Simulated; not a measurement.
# Cl2Al4, a composed functional: a self-consistent calculation at fixed positions

Program: an electronic-structure code (development build), plane waves with its own PAW datasets. The cell is a known structure type with other elements put in, then strained and with its atoms displaced. It was generated, and needn't be a real material.

## Input

Lengths are in Å, energies in eV and positions fractional. Keys for the starting density, mixing and convergence are left out.

```yaml
crystal:
  lattice:
    - [-0.0006, 3.971636, 3.969616]
    - [3.969998, -0.003392, 3.972408]
    - [3.9689, 3.97333, -0.002294]
  atoms:
    - { symbol: Cl, position: [0.084245, 0.135054, 0.144197] }
    - { symbol: Cl, position: [0.903659, 0.88373, 0.860527] }
    - { symbol: Al, position: [0.538452, 0.470986, 0.475644] }
    - { symbol: Al, position: [0.998748, 0.510781, 0.480991] }
    - { symbol: Al, position: [0.589458, 0.496643, 0.946429] }
    - { symbol: Al, position: [0.501369, 0.991105, 0.52081] }
kpoints:
  mp_grid: { grid: [4, 4, 4], shift: [0.0, 0.0, 0.0] }
magnetization:
  spin_polarized: false
scf:
  occupations: { method: fermi_dirac }
  lower_state_search: "off"
hamiltonian:
  pseudopotentials: { kind: paw }
  xc: { exchange: r2scan, correlation: pbe }
basis:
  ecutwfc: 500
```

## Result

- Free energy: -4327.5701 eV per cell, -721.2617 eV per atom (its zero depends on the PAW datasets)
- Energy extrapolated to zero smearing: -4327.5529 eV per cell
- Valence electrons: 26
- k-points at the start of the run: 36
- Spin: not polarised

Electrons near each atom are the smooth valence density's integral over a sphere (radii in Å: Cl 1.28, Al 1.40). The spheres may overlap, only waves up to 11 Å⁻¹ are summed, and the values aren't ionic charges.

| Atom | Electrons |
|---|---|
| Cl 1 | 6.18 |
| Cl 2 | 6.19 |
| Al 3 | 1.87 |
| Al 4 | 1.90 |
| Al 5 | 1.93 |
| Al 6 | 1.87 |

Long-wave Fourier components of the smooth valence density, as its integral over the cell times exp(-iG·r), in electrons:

| h k l | d, Å | Re | Im |
|---|---|---|---|
| 0 1 0 | 4.589 | 4.53 | -0.48 |
| 0 0 1 | 4.588 | 3.72 | 0.31 |
| 1 0 0 | 4.585 | 6.22 | 1.50 |
| 1 1 1 | 4.584 | -3.76 | -0.22 |
| 1 0 1 | 3.974 | 1.05 | -0.16 |
| 1 1 0 | 3.972 | 1.84 | -0.70 |
| 0 1 1 | 3.970 | -1.01 | 0.15 |
| 0 1 -1 | 2.811 | 6.64 | -0.18 |
| 1 -1 0 | 2.809 | 6.45 | 0.32 |
| 1 2 1 | 2.808 | -6.62 | 0.76 |
| 1 1 2 | 2.808 | -6.61 | 0.58 |
| 1 0 -1 | 2.808 | 6.42 | 0.32 |
| 2 1 1 | 2.808 | -6.25 | 0.33 |
| 1 -1 1 | 2.397 | 3.59 | 0.31 |

This state isn't known to be the ground state.
